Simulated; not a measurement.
# Cu4C2O4, PBE: a self-consistent calculation at fixed positions

Program: an electronic-structure code (development build), plane waves with its own PAW datasets. The cell is a known structure type with other elements put in, at an estimated volume. It was generated, and needn't be a real material.

## Input

Lengths are in Å, energies in eV and positions fractional. Keys for the starting density, mixing and convergence are left out.

```yaml
crystal:
  lattice:
    - [3.529613, 3.55833, 0.0]
    - [3.529613, -3.55833, 0.0]
    - [3.496688, 0.0, -3.799816]
  atoms:
    - { symbol: Cu, position: [0.0, 0.0, 0.0] }
    - { symbol: Cu, position: [0.0, 0.0, 0.5] }
    - { symbol: C, position: [0.3725, 0.6275, 0.75] }
    - { symbol: C, position: [0.6275, 0.3725, 0.25] }
    - { symbol: O, position: [0.3541, 0.9875, 0.7899] }
    - { symbol: O, position: [0.0125, 0.6459, 0.7101] }
    - { symbol: O, position: [0.6459, 0.0125, 0.2101] }
    - { symbol: O, position: [0.9875, 0.3541, 0.2899] }
    - { symbol: Cu, position: [0.5, 0.0, 0.0] }
    - { symbol: Cu, position: [0.0, 0.5, 0.5] }
kpoints:
  mp_grid: { grid: [4, 4, 5], shift: [0.5, 0.5, 0.0] }
magnetization:
  spin_polarized: false
scf:
  occupations: { method: cold, width: 0.0387 }
  lower_state_search: "off"
hamiltonian:
  pseudopotentials: { kind: paw }
  xc: pbe
basis:
  ecutwfc: 420
```

## Result

- Free energy: -29249.2432 eV per cell, -2924.9243 eV per atom (its zero depends on the PAW datasets)
- Energy extrapolated to zero smearing: -29249.2433 eV per cell
- Valence electrons: 108
- k-points at the start of the run: 26
- Spin: not polarised

Electrons near each atom are the smooth valence density's integral over a sphere (radii in Å: Cu 1.40, C 1.06, O 0.95). The spheres may overlap, only waves up to 11 Å⁻¹ are summed, and the values aren't ionic charges.

| Atom | Electrons |
|---|---|
| Cu 1 | 20.90 |
| Cu 2 | 20.90 |
| C 3 | 3.05 |
| C 4 | 3.05 |
| O 5 | 6.00 |
| O 6 | 6.00 |
| O 7 | 6.00 |
| O 8 | 6.00 |
| Cu 9 | 20.94 |
| Cu 10 | 20.94 |

Long-wave Fourier components of the smooth valence density, as its integral over the cell times exp(-iG·r), in electrons:

| h k l | d, Å | Re | Im |
|---|---|---|---|
| 0 1 0 | 4.196 | 32.6 | 0.00 |
| 1 0 0 | 4.196 | 32.6 | 0.00 |
| 0 1 1 | 4.172 | 24.0 | 0.00 |
| 1 0 1 | 4.172 | -24.0 | 0.00 |
| 1 -1 0 | 3.558 | -12.8 | 0.00 |
| 1 -1 1 | 2.597 | 7.87 | 0.00 |
| 1 -1 -1 | 2.597 | -7.87 | 0.00 |
| 1 1 0 | 2.597 | -5.07 | 0.00 |
| 1 1 2 | 2.575 | 10.2 | 0.00 |
| 0 2 1 | 2.506 | 11.6 | 0.00 |
| 2 0 1 | 2.506 | -11.6 | 0.00 |
| 0 1 -1 | 2.266 | 35.3 | 0.00 |
| 1 0 -1 | 2.266 | -35.3 | 0.00 |
| 0 1 2 | 2.255 | 26.6 | 0.00 |

This state isn't known to be the ground state.
